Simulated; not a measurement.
# Pt4Si4Pd, revPBE with spin-orbit coupling: a self-consistent calculation at fixed positions

Program: an electronic-structure code (development build), plane waves with its own PAW datasets. The cell is a crystal's, with a point defect. It was generated, and needn't be a real material.

## Input

Lengths are in Å, energies in eV and positions fractional. Keys for the starting density, mixing and convergence are left out.

```yaml
crystal:
  lattice:
    - [6.234519, -0.019124, 0.052437]
    - [-0.018037, 6.0453, 0.017226]
    - [0.031849, 0.011093, 3.733269]
  atoms:
    - { symbol: Pt, position: [0.195556, 0.010323, 0.236179] }
    - { symbol: Pt, position: [0.828119, 0.972306, 0.716325] }
    - { symbol: Pt, position: [0.68042, 0.480249, 0.742648] }
    - { symbol: Pt, position: [0.315118, 0.517414, 0.208365] }
    - { symbol: Si, position: [0.577685, 0.199811, 0.256326] }
    - { symbol: Si, position: [0.392893, 0.780043, 0.740426] }
    - { symbol: Si, position: [0.104163, 0.303494, 0.762444] }
    - { symbol: Si, position: [0.902912, 0.693843, 0.248527] }
    - { symbol: Pd, position: [0.361483, 0.130677, 0.775287] }
kpoints:
  mp_grid: { grid: [3, 3, 5], shift: [0.0, 0.0, 0.0] }
magnetization:
  noncollinear: true
  spin_orbit: true
scf:
  occupations: { method: fermi_dirac }
hamiltonian:
  pseudopotentials: { kind: paw_fr }
  xc: revpbe
basis:
  ecutwfc: 420
```

## Result

- Free energy: -59799.3915 eV per cell, -6644.3768 eV per atom (its zero depends on the PAW datasets)
- Energy extrapolated to zero smearing: -59799.3453 eV per cell
- Valence electrons: 106
- k-points at the start of the run: 23
- Spin: spinor wavefunctions, with every site's spin moment under 0.01 μB

Electrons near each atom are the smooth valence density's integral over a sphere (radii in Å: Pt 1.40, Si 1.40, Pd 1.40). The spheres may overlap, only waves up to 11 Å⁻¹ are summed, and the values aren't ionic charges.

| Atom | Electrons |
|---|---|
| Pt 1 | 17.70 |
| Pt 2 | 16.94 |
| Pt 3 | 17.00 |
| Pt 4 | 17.16 |
| Si 5 | 3.73 |
| Si 6 | 3.87 |
| Si 7 | 4.43 |
| Si 8 | 3.25 |
| Pd 9 | 19.01 |

Long-wave Fourier components of the smooth valence density, as its integral over the cell times exp(-iG·r), in electrons:

| h k l | d, Å | Re | Im |
|---|---|---|---|
| 1 0 0 | 6.234 | -10.7 | -14.0 |
| 0 1 0 | 6.045 | 10.3 | -10.1 |
| 1 -1 0 | 4.353 | 22.4 | -16.2 |
| 1 1 0 | 4.327 | 5.95 | -0.36 |
| 0 0 1 | 3.733 | 3.26 | 13.4 |
| 1 0 1 | 3.227 | -32.2 | -14.6 |
| 0 1 1 | 3.184 | 6.07 | 5.69 |
| 1 0 -1 | 3.179 | 26.2 | -1.19 |
| 0 1 -1 | 3.168 | -11.2 | -8.87 |
| 2 0 0 | 3.117 | -30.3 | 13.8 |
| 0 2 0 | 3.023 | 38.0 | -9.34 |
| 1 1 1 | 2.849 | -0.24 | -10.3 |
| 1 -1 1 | 2.844 | 10.0 | 2.57 |
| 1 -1 -1 | 2.823 | -10.1 | -4.96 |

This state isn't known to be the ground state.
